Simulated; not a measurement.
# Pd4Ge4, RPBE: a self-consistent calculation at fixed positions

Program: an electronic-structure code (development build), plane waves with its own PAW datasets. The cell is a known structure type with other elements put in, at an estimated volume. It was generated, and needn't be a real material.

## Input

Lengths are in Å, energies in eV and positions fractional. Keys for the starting density, mixing and convergence are left out.

```yaml
crystal:
  lattice:
    - [5.45447229, 0.0, 0.0]
    - [0.0, 3.47455748, 0.0]
    - [0.0, 0.0, 5.82328067]
  atoms:
    - { symbol: Pd, position: [0.05, 0.25, 0.21] }
    - { symbol: Pd, position: [0.45, 0.75, 0.71] }
    - { symbol: Pd, position: [0.55, 0.25, 0.29] }
    - { symbol: Pd, position: [0.95, 0.75, 0.79] }
    - { symbol: Ge, position: [0.21, 0.25, 0.58] }
    - { symbol: Ge, position: [0.29, 0.75, 0.08] }
    - { symbol: Ge, position: [0.71, 0.25, 0.92] }
    - { symbol: Ge, position: [0.79, 0.75, 0.42] }
kpoints:
  mp_grid: { grid: [4, 5, 3], shift: [0.5, 0.0, 0.0] }
magnetization:
  spin_polarized: false
scf:
  occupations: { method: fermi_dirac, width: 0.059 }
  lower_state_search: "off"
hamiltonian:
  pseudopotentials: { kind: paw }
  xc: rpbe
basis:
  ecutwfc: 420
```

## Result

- Free energy: -45123.6880 eV per cell, -5640.4610 eV per atom (its zero depends on the PAW datasets)
- Energy extrapolated to zero smearing: -45123.6682 eV per cell
- Valence electrons: 128
- k-points at the start of the run: 12
- Spin: not polarised

Electrons near each atom are the smooth valence density's integral over a sphere (radii in Å: Pd 1.40, Ge 1.40). The spheres may overlap, only waves up to 11 Å⁻¹ are summed, and the values aren't ionic charges.

| Atom | Electrons |
|---|---|
| Pd 1 | 17.95 |
| Pd 2 | 17.95 |
| Pd 3 | 17.95 |
| Pd 4 | 17.95 |
| Ge 5 | 13.62 |
| Ge 6 | 13.62 |
| Ge 7 | 13.62 |
| Ge 8 | 13.62 |

Long-wave Fourier components of the smooth valence density, as its integral over the cell times exp(-iG·r), in electrons:

| h k l | d, Å | Re | Im |
|---|---|---|---|
| 1 0 1 | 3.981 | 3.47 | 0.00 |
| 1 0 -1 | 3.981 | 3.47 | 0.00 |
| 0 1 1 | 2.984 | -26.4 | 0.00 |
| 0 1 -1 | 2.984 | 26.4 | 0.00 |
| 0 0 2 | 2.912 | -19.5 | 0.00 |
| 2 0 0 | 2.727 | 2.71 | 0.00 |
| 1 1 1 | 2.618 | 27.0 | 0.00 |
| 1 1 -1 | 2.618 | 27.0 | 0.00 |
| 1 -1 1 | 2.618 | -27.0 | 0.00 |
| 1 -1 -1 | 2.618 | -27.0 | 0.00 |
| 1 0 2 | 2.569 | -34.7 | 0.00 |
| 1 0 -2 | 2.569 | 34.7 | 0.00 |
| 2 0 1 | 2.470 | -14.4 | 0.00 |
| 2 0 -1 | 2.470 | 14.4 | 0.00 |

This state isn't known to be the ground state.
